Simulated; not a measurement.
# In4Pd2Ca2, PBE with spin-orbit coupling: a self-consistent calculation at fixed positions

Program: an electronic-structure code (development build), plane waves with its own PAW datasets. The cell is a known structure type with other elements put in, at an estimated volume. It was generated, and needn't be a real material.

## Input

Lengths are in Å, energies in eV and positions fractional. Keys for the starting density, mixing and convergence are left out.

```yaml
crystal:
  lattice:
    - [4.477226, 0.0, 0.0]
    - [2.238613, -5.272403, 0.0]
    - [0.0, 0.0, -7.453279]
  atoms:
    - { symbol: In, position: [0.36418, 0.27164, 0.94871] }
    - { symbol: In, position: [0.63582, 0.72836, 0.44871] }
    - { symbol: In, position: [0.63582, 0.72836, 0.05129] }
    - { symbol: In, position: [0.36418, 0.27164, 0.55129] }
    - { symbol: Pd, position: [0.78843, 0.42314, 0.75], spin: 1, spin_axis: [0.0, 0.0, -1.0] }
    - { symbol: Pd, position: [0.21157, 0.57686, 0.25], spin: 1, spin_axis: [0.0, 0.0, -1.0] }
    - { symbol: Ca, position: [0.07451, 0.85098, 0.75] }
    - { symbol: Ca, position: [0.92549, 0.14902, 0.25] }
kpoints:
  mp_grid: { grid: [5, 4, 3], shift: [0.0, 0.0, 0.5] }
magnetization:
  noncollinear: true
  spin_orbit: true
scf:
  occupations: { method: gaussian, width: 0.054 }
hamiltonian:
  pseudopotentials: { kind: paw_fr }
  xc: pbe
basis:
  ecutwfc: 420
```

## Result

- Free energy: -39987.3976 eV per cell, -4998.4247 eV per atom (its zero depends on the PAW datasets)
- Energy extrapolated to zero smearing: -39987.3916 eV per cell
- Valence electrons: 108
- k-points at the start of the run: 22
- Spin: spinor wavefunctions, with every site's spin moment under 0.01 μB

Electrons near each atom are the smooth valence density's integral over a sphere (radii in Å: In 1.40, Pd 1.40, Ca 1.40). The spheres may overlap, only waves up to 11 Å⁻¹ are summed, and the values aren't ionic charges.

| Atom | Electrons |
|---|---|
| In 1 | 11.57 |
| In 2 | 11.57 |
| In 3 | 11.57 |
| In 4 | 11.57 |
| Pd 5 | 17.37 |
| Pd 6 | 17.37 |
| Ca 7 | 8.47 |
| Ca 8 | 8.47 |

Long-wave Fourier components of the smooth valence density, as its integral over the cell times exp(-iG·r), in electrons:

| h k l | d, Å | Re | Im |
|---|---|---|---|
| 0 1 0 | 5.272 | -23.9 | 0.00 |
| 0 1 1 | 4.304 | 14.1 | 0.00 |
| 0 1 -1 | 4.304 | -14.1 | 0.00 |
| 1 0 0 | 4.121 | -5.73 | 0.00 |
| 1 1 0 | 4.121 | -5.73 | 0.00 |
| 0 0 2 | 3.727 | -11.6 | 0.00 |
| 1 0 1 | 3.607 | -11.6 | 0.00 |
| 1 0 -1 | 3.607 | 11.6 | 0.00 |
| 1 1 1 | 3.607 | 11.6 | 0.00 |
| 1 1 -1 | 3.607 | -11.6 | 0.00 |
| 0 1 2 | 3.043 | 10.9 | 0.00 |
| 0 1 -2 | 3.043 | 10.9 | 0.00 |
| 1 2 0 | 2.765 | 10.7 | 0.00 |
| 1 -1 0 | 2.765 | 10.7 | 0.00 |

This state isn't known to be the ground state.
